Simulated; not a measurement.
# F8Ba2Cu2, revPBE: a self-consistent calculation at fixed positions

Program: an electronic-structure code (development build), plane waves with its own PAW datasets. The cell is disordered. It was generated, and needn't be a real material.

## Input

Lengths are in Å, energies in eV and positions fractional. Keys for the starting density, mixing and convergence are left out.

```yaml
crystal:
  lattice:
    - [4.949903, 0.694674, -1.193297]
    - [1.118676, 6.189155, 1.020712]
    - [3.339997, -0.649766, 5.42757]
  atoms:
    - { symbol: F, position: [0.238898, 0.021348, 0.401783] }
    - { symbol: F, position: [0.416577, 0.896292, 0.806588] }
    - { symbol: F, position: [0.021319, 0.874245, 0.350749] }
    - { symbol: F, position: [0.260012, 0.439489, 0.624674] }
    - { symbol: F, position: [0.890406, 0.713469, 0.642347] }
    - { symbol: F, position: [0.483508, 0.660339, 0.180884] }
    - { symbol: F, position: [0.090212, 0.68031, 0.82923] }
    - { symbol: F, position: [0.251358, 0.875051, 0.087158] }
    - { symbol: Ba, position: [0.714702, 0.047178, 0.038624] }
    - { symbol: Ba, position: [0.006142, 0.458498, 0.256009] }
    - { symbol: Cu, position: [0.550994, 0.530838, 0.783952] }
    - { symbol: Cu, position: [0.605039, 0.135007, 0.553183] }
kpoints:
  mp_grid: { grid: [4, 3, 3], shift: [0.0, 0.0, 0.0] }
magnetization:
  spin_polarized: false
scf:
  occupations: { method: fermi_dirac, width: 0.0552 }
  lower_state_search: "off"
hamiltonian:
  pseudopotentials: { kind: paw }
  xc: revpbe
basis:
  ecutwfc: 420
```

## Result

- Free energy: -31639.2583 eV per cell, -2636.6049 eV per atom (its zero depends on the PAW datasets)
- Energy extrapolated to zero smearing: -31639.2435 eV per cell
- Valence electrons: 114
- k-points at the start of the run: 19
- Spin: not polarised

Electrons near each atom are the smooth valence density's integral over a sphere (radii in Å: F 0.96, Ba 1.40, Cu 1.40). The spheres may overlap, only waves up to 11 Å⁻¹ are summed, and the values aren't ionic charges.

| Atom | Electrons |
|---|---|
| F 1 | 6.65 |
| F 2 | 6.63 |
| F 3 | 6.60 |
| F 4 | 6.61 |
| F 5 | 6.59 |
| F 6 | 6.68 |
| F 7 | 6.65 |
| F 8 | 6.64 |
| Ba 9 | 7.33 |
| Ba 10 | 7.31 |
| Cu 11 | 18.02 |
| Cu 12 | 17.98 |

Long-wave Fourier components of the smooth valence density, as the integral over the cell of the density times exp(-iG·r), in electrons:

| h k l | d, Å | Re | Im |
|---|---|---|---|
| 0 1 0 | 6.137 | 1.45 | 14.5 |
| 0 0 1 | 6.117 | -10.6 | 17.2 |
| 1 0 0 | 4.774 | -19.9 | -2.06 |
| 0 1 1 | 4.460 | -10.4 | -0.40 |
| 1 0 1 | 4.380 | -9.35 | -24.9 |
| 1 1 0 | 4.296 | 12.5 | 11.0 |
| 0 1 -1 | 4.216 | -5.98 | 34.1 |
| 1 1 1 | 4.101 | -0.58 | -17.7 |
| 1 -1 0 | 3.397 | -8.25 | -11.5 |
| 1 0 -1 | 3.351 | 6.96 | 14.2 |
| 1 -1 1 | 3.196 | 5.43 | 13.9 |
| 1 1 -1 | 3.126 | 20.8 | -20.7 |
| 0 2 0 | 3.069 | 17.8 | -13.5 |
| 0 0 2 | 3.059 | -11.4 | -5.64 |

This state isn't known to be the ground state.
